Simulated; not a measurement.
# Sr2Cl4O8, r2SCAN: a self-consistent calculation at fixed positions

Program: an electronic-structure code (development build), plane waves with its own PAW datasets. The cell is strained, with displaced atoms. It was generated, and needn't be a real material.

## Input

Lengths are in Å, energies in eV and positions fractional. Keys for the starting density, mixing and convergence are left out.

```yaml
crystal:
  lattice:
    - [6.100746, -0.003924, -0.097341]
    - [3.054557, -6.508336, -0.13099]
    - [0.097321, -0.077191, -6.163201]
  atoms:
    - { symbol: Sr, position: [0.25459, 0.502134, 0.757587] }
    - { symbol: Sr, position: [0.749947, 0.499192, 0.255851] }
    - { symbol: Cl, position: [0.580518, 0.846011, 0.740352] }
    - { symbol: Cl, position: [0.930104, 0.148448, 0.740621] }
    - { symbol: Cl, position: [0.416731, 0.154089, 0.250792] }
    - { symbol: Cl, position: [0.072361, 0.851508, 0.260788] }
    - { symbol: O, position: [0.486146, 0.718471, 0.904391] }
    - { symbol: O, position: [0.01683, 0.282425, 0.897874] }
    - { symbol: O, position: [0.698961, 0.290468, 0.598303] }
    - { symbol: O, position: [0.796279, 0.712767, 0.605953] }
    - { symbol: O, position: [0.509863, 0.288631, 0.102122] }
    - { symbol: O, position: [0.982061, 0.716548, 0.102211] }
    - { symbol: O, position: [0.303684, 0.712842, 0.408656] }
    - { symbol: O, position: [0.190272, 0.297399, 0.40395] }
kpoints:
  mp_grid: { grid: [3, 3, 3], shift: [0.0, 0.5, 0.5] }
magnetization:
  spin_polarized: false
scf:
  occupations: { method: fermi_dirac, width: 0.0239 }
  lower_state_search: "off"
hamiltonian:
  pseudopotentials: { kind: paw }
  xc: r2scan
basis:
  ecutwfc: 500
```

## Result

- Free energy: -15984.6844 eV per cell, -1141.7632 eV per atom (its zero depends on the PAW datasets)
- Energy extrapolated to zero smearing: -15984.6844 eV per cell
- Valence electrons: 96
- k-points at the start of the run: 14
- Spin: not polarised

Electrons near each atom are the smooth valence density's integral over a sphere (radii in Å: Sr 1.40, Cl 1.28, O 0.95). The spheres may overlap, only waves up to 11 Å⁻¹ are summed, and the values aren't ionic charges.

| Atom | Electrons |
|---|---|
| Sr 1 | 7.95 |
| Sr 2 | 7.96 |
| Cl 3 | 7.56 |
| Cl 4 | 7.02 |
| Cl 5 | 7.19 |
| Cl 6 | 6.92 |
| O 7 | 5.76 |
| O 8 | 5.69 |
| O 9 | 5.74 |
| O 10 | 5.89 |
| O 11 | 5.78 |
| O 12 | 5.66 |
| O 13 | 5.71 |
| O 14 | 5.72 |

Long-wave Fourier components of the smooth valence density, as its integral over the cell times exp(-iG·r), in electrons:

| h k l | d, Å | Re | Im |
|---|---|---|---|
| 0 1 0 | 6.505 | -12.9 | 0.24 |
| 0 0 1 | 6.159 | -1.19 | 0.30 |
| 1 1 0 | 5.523 | -0.08 | -0.57 |
| 1 0 0 | 5.520 | 0.10 | -0.09 |
| 0 1 1 | 4.530 | -0.29 | 0.15 |
| 0 1 -1 | 4.417 | 0.57 | -0.33 |
| 1 1 1 | 4.195 | 5.91 | 0.84 |
| 1 0 1 | 4.148 | -6.43 | -0.75 |
| 1 0 -1 | 4.075 | 5.60 | -0.33 |
| 1 1 -1 | 4.034 | -6.91 | 0.59 |
| 1 2 0 | 3.535 | 0.03 | -0.37 |
| 1 -1 0 | 3.533 | 1.14 | 0.63 |
| 0 2 0 | 3.252 | -27.4 | 0.94 |
| 1 2 1 | 3.119 | 27.9 | -1.26 |

This state isn't known to be the ground state.
